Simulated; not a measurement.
# Co2Pr2Zn2Te6, PBE: a self-consistent calculation at fixed positions

Program: an electronic-structure code (development build), plane waves with its own PAW datasets. The cell is a known structure type with other elements put in, at an estimated volume. It was generated, and needn't be a real material.

## Input

Lengths are in Å, energies in eV and positions fractional. Keys for the starting density, mixing and convergence are left out.

```yaml
crystal:
  lattice:
    - [4.21579, 0.0, 0.0]
    - [2.107895, -7.81587, 0.0]
    - [0.0, 0.0, -11.201855]
  atoms:
    - { symbol: Co, position: [0.74268, 0.51464, 0.75] }
    - { symbol: Co, position: [0.25732, 0.48536, 0.25] }
    - { symbol: Pr, position: [0.0, 0.0, 0.0] }
    - { symbol: Pr, position: [0.0, 0.0, 0.5] }
    - { symbol: Zn, position: [0.45997, 0.08006, 0.75] }
    - { symbol: Zn, position: [0.54003, 0.91994, 0.25] }
    - { symbol: Te, position: [0.37414, 0.25172, 0.9369] }
    - { symbol: Te, position: [0.62586, 0.74828, 0.4369] }
    - { symbol: Te, position: [0.62586, 0.74828, 0.0631] }
    - { symbol: Te, position: [0.37414, 0.25172, 0.5631] }
    - { symbol: Te, position: [0.0589, 0.8822, 0.75] }
    - { symbol: Te, position: [0.9411, 0.1178, 0.25] }
kpoints:
  mp_grid: { grid: [5, 3, 2], shift: [0.0, 0.5, 0.5] }
magnetization:
  spin_polarized: false
scf:
  occupations: { method: cold, width: 0.0162 }
  lower_state_search: "off"
hamiltonian:
  pseudopotentials: { kind: paw }
  xc: pbe
basis:
  ecutwfc: 420
```

## Result

- Free energy: -72635.1990 eV per cell, -6052.9333 eV per atom (its zero depends on the PAW datasets)
- Energy extrapolated to zero smearing: -72635.1998 eV per cell
- Valence electrons: 180
- k-points at the start of the run: 8
- Spin: not polarised

Electrons near each atom are the smooth valence density's integral over a sphere (radii in Å: Co 1.39, Pr 1.40, Zn 1.40, Te 1.40). The spheres may overlap, only waves up to 11 Å⁻¹ are summed, and the values aren't ionic charges.

| Atom | Electrons |
|---|---|
| Co 1 | 15.74 |
| Co 2 | 15.74 |
| Pr 3 | 10.58 |
| Pr 4 | 10.58 |
| Zn 5 | 11.53 |
| Zn 6 | 11.53 |
| Te 7 | 14.24 |
| Te 8 | 14.24 |
| Te 9 | 14.24 |
| Te 10 | 14.24 |
| Te 11 | 14.29 |
| Te 12 | 14.29 |

Long-wave Fourier components of the smooth valence density, as its integral over the cell times exp(-iG·r), in electrons:

| h k l | d, Å | Re | Im |
|---|---|---|---|
| 0 1 0 | 7.816 | 30.9 | 0.00 |
| 0 1 1 | 6.410 | 10.4 | 0.00 |
| 0 1 -1 | 6.410 | -10.4 | 0.00 |
| 0 0 2 | 5.601 | -21.3 | 0.00 |
| 0 1 2 | 4.553 | 10.3 | 0.00 |
| 0 1 -2 | 4.553 | 10.3 | 0.00 |
| 1 0 0 | 4.070 | -15.3 | 0.00 |
| 1 1 0 | 4.070 | -15.3 | 0.00 |
| 0 2 0 | 3.908 | 9.36 | 0.00 |
| 1 0 1 | 3.826 | -2.49 | 0.00 |
| 1 0 -1 | 3.826 | 2.49 | 0.00 |
| 1 1 1 | 3.826 | 2.49 | 0.00 |
| 1 1 -1 | 3.826 | -2.49 | 0.00 |
| 0 2 1 | 3.690 | -1.59 | 0.00 |

This state isn't known to be the ground state.
